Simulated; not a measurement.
# N2W2, PBE: a self-consistent calculation at fixed positions

Program: an electronic-structure code (development build), plane waves with its own PAW datasets. The cell is strained, with displaced atoms. It was generated, and needn't be a real material.

## Input

Lengths are in Å, energies in eV and positions fractional. Keys for the starting density, mixing and convergence are left out.

```yaml
crystal:
  lattice:
    - [1.371505, 2.493986, -0.013792]
    - [-1.530025, 2.585508, -0.039738]
    - [0.050813, -0.060528, 5.606432]
  atoms:
    - { symbol: "N", position: [0.023136, 0.971333, 0.995704] }
    - { symbol: "N", position: [0.03019, 0.939942, 0.509027] }
    - { symbol: W, position: [0.302271, 0.316451, 0.2766] }
    - { symbol: W, position: [0.370788, 0.349201, 0.773896] }
kpoints:
  mp_grid: { grid: [7, 7, 3], shift: [0.0, 0.5, 0.5] }
magnetization:
  spin_polarized: false
scf:
  occupations: { method: cold, width: 0.0139 }
  lower_state_search: "off"
hamiltonian:
  pseudopotentials: { kind: paw }
  xc: pbe
basis:
  ecutwfc: 420
```

## Result

- Free energy: -21537.3664 eV per cell, -5384.3416 eV per atom (its zero depends on the PAW datasets)
- Energy extrapolated to zero smearing: -21537.3663 eV per cell
- Valence electrons: 38
- k-points at the start of the run: 74
- Spin: not polarised

Electrons near each atom are the smooth valence density's integral over a sphere (radii in Å: N 1.02, W 1.40). The spheres may overlap, only waves up to 11 Å⁻¹ are summed, and the values aren't ionic charges.

| Atom | Electrons |
|---|---|
| N 1 | 5.11 |
| N 2 | 5.10 |
| W 3 | 12.90 |
| W 4 | 13.07 |

Long-wave Fourier components of the smooth valence density, as the integral over the cell of the density times exp(-iG·r), in electrons:

| h k l | d, Å | Re | Im |
|---|---|---|---|
| 0 0 1 | 5.605 | -0.19 | 0.40 |
| 0 0 2 | 2.802 | -6.67 | 4.14 |
| 0 1 0 | 2.586 | -0.45 | -8.79 |
| 1 1 0 | 2.536 | 0.23 | 10.3 |
| 1 0 0 | 2.450 | -0.24 | -10.2 |
| 0 1 -1 | 2.371 | 0.64 | 0.40 |
| 1 1 -1 | 2.328 | 2.16 | -3.23 |
| 0 1 1 | 2.325 | -0.53 | -1.06 |
| 1 1 1 | 2.293 | -1.02 | 2.73 |
| 1 0 1 | 2.249 | -1.23 | -1.20 |
| 1 0 -1 | 2.241 | 0.79 | 1.89 |
| 0 1 -2 | 1.925 | 5.14 | 8.18 |
| 1 1 -2 | 1.900 | 8.57 | -3.92 |
| 0 1 2 | 1.877 | 8.66 | 5.45 |

This state isn't known to be the ground state.
